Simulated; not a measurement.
# Br8O8, PBE: a self-consistent calculation at fixed positions

Program: an electronic-structure code (development build), plane waves with its own PAW datasets. The cell is a known structure type with other elements put in, then strained and with its atoms displaced. It was generated, and needn't be a real material.

## Input

Lengths are in Å, energies in eV and positions fractional. Keys for the starting density, mixing and convergence are left out.

```yaml
crystal:
  lattice:
    - [5.61826, -0.023625, 8.678026]
    - [7.5e-05, 3.646333, -0.01004]
    - [-4.868441, -0.02384, 8.667595]
  atoms:
    - { symbol: Br, position: [0.196715, 0.33142, 0.390733] }
    - { symbol: Br, position: [0.823872, 0.848969, 0.081083] }
    - { symbol: Br, position: [0.818684, 0.636001, 0.586853] }
    - { symbol: Br, position: [0.17655, 0.113489, 0.91984] }
    - { symbol: Br, position: [0.298976, 0.669764, 0.143362] }
    - { symbol: Br, position: [0.721058, 0.140611, 0.363659] }
    - { symbol: Br, position: [0.70707, 0.378094, 0.854233] }
    - { symbol: Br, position: [0.296337, 0.893793, 0.639341] }
    - { symbol: O, position: [0.093336, 0.169185, 0.610585] }
    - { symbol: O, position: [0.92134, 0.65076, 0.883042] }
    - { symbol: O, position: [0.921921, 0.821704, 0.369948] }
    - { symbol: O, position: [0.08835, 0.347248, 0.137791] }
    - { symbol: O, position: [0.451558, 0.854196, 0.166555] }
    - { symbol: O, position: [0.523332, 0.356875, 0.351303] }
    - { symbol: O, position: [0.541996, 0.114139, 0.835602] }
    - { symbol: O, position: [0.449659, 0.666792, 0.658322] }
kpoints:
  mp_grid: { grid: [2, 5, 2], shift: [0.5, 0.0, 0.0] }
magnetization:
  spin_polarized: false
scf:
  occupations: { method: fermi_dirac }
  lower_state_search: "off"
hamiltonian:
  pseudopotentials: { kind: paw }
  xc: pbe
basis:
  ecutwfc: 420
```

## Result

- Free energy: -26771.9264 eV per cell, -1673.2454 eV per atom (its zero depends on the PAW datasets)
- Energy extrapolated to zero smearing: -26771.4816 eV per cell
- Valence electrons: 104
- k-points at the start of the run: 10
- Spin: not polarised

Electrons near each atom are the smooth valence density's integral over a sphere (radii in Å: Br 1.40, O 0.95). The spheres may overlap, only waves up to 11 Å⁻¹ are summed, and the values aren't ionic charges.

| Atom | Electrons |
|---|---|
| Br 1 | 5.96 |
| Br 2 | 6.04 |
| Br 3 | 5.95 |
| Br 4 | 5.88 |
| Br 5 | 6.17 |
| Br 6 | 5.76 |
| Br 7 | 5.89 |
| Br 8 | 6.03 |
| O 9 | 5.31 |
| O 10 | 5.37 |
| O 11 | 5.30 |
| O 12 | 5.28 |
| O 13 | 5.39 |
| O 14 | 5.18 |
| O 15 | 5.26 |
| O 16 | 5.34 |

Long-wave Fourier components of the smooth valence density, as the integral over the cell of the density times exp(-iG·r), in electrons:

| h k l | d, Å | Re | Im |
|---|---|---|---|
| 1 0 0 | 9.148 | 1.38 | -1.92 |
| 0 0 1 | 8.797 | -0.78 | -1.49 |
| 1 0 1 | 8.672 | -0.86 | -0.83 |
| 1 0 -1 | 5.238 | 2.98 | 1.64 |
| 2 0 1 | 5.159 | 2.00 | -1.00 |
| 1 0 2 | 4.970 | -4.47 | 2.01 |
| 2 0 0 | 4.574 | 0.72 | 2.83 |
| 0 0 2 | 4.399 | -4.45 | 0.87 |
| 2 0 2 | 4.336 | 2.15 | 0.82 |
| 0 1 0 | 3.646 | 1.51 | 1.30 |
| 2 0 -1 | 3.453 | -1.07 | -0.32 |
| 3 0 1 | 3.415 | -0.23 | 2.42 |
| 1 0 -2 | 3.395 | 25.6 | 1.02 |
| 1 -1 0 | 3.390 | 2.86 | -1.46 |

This state isn't known to be the ground state.
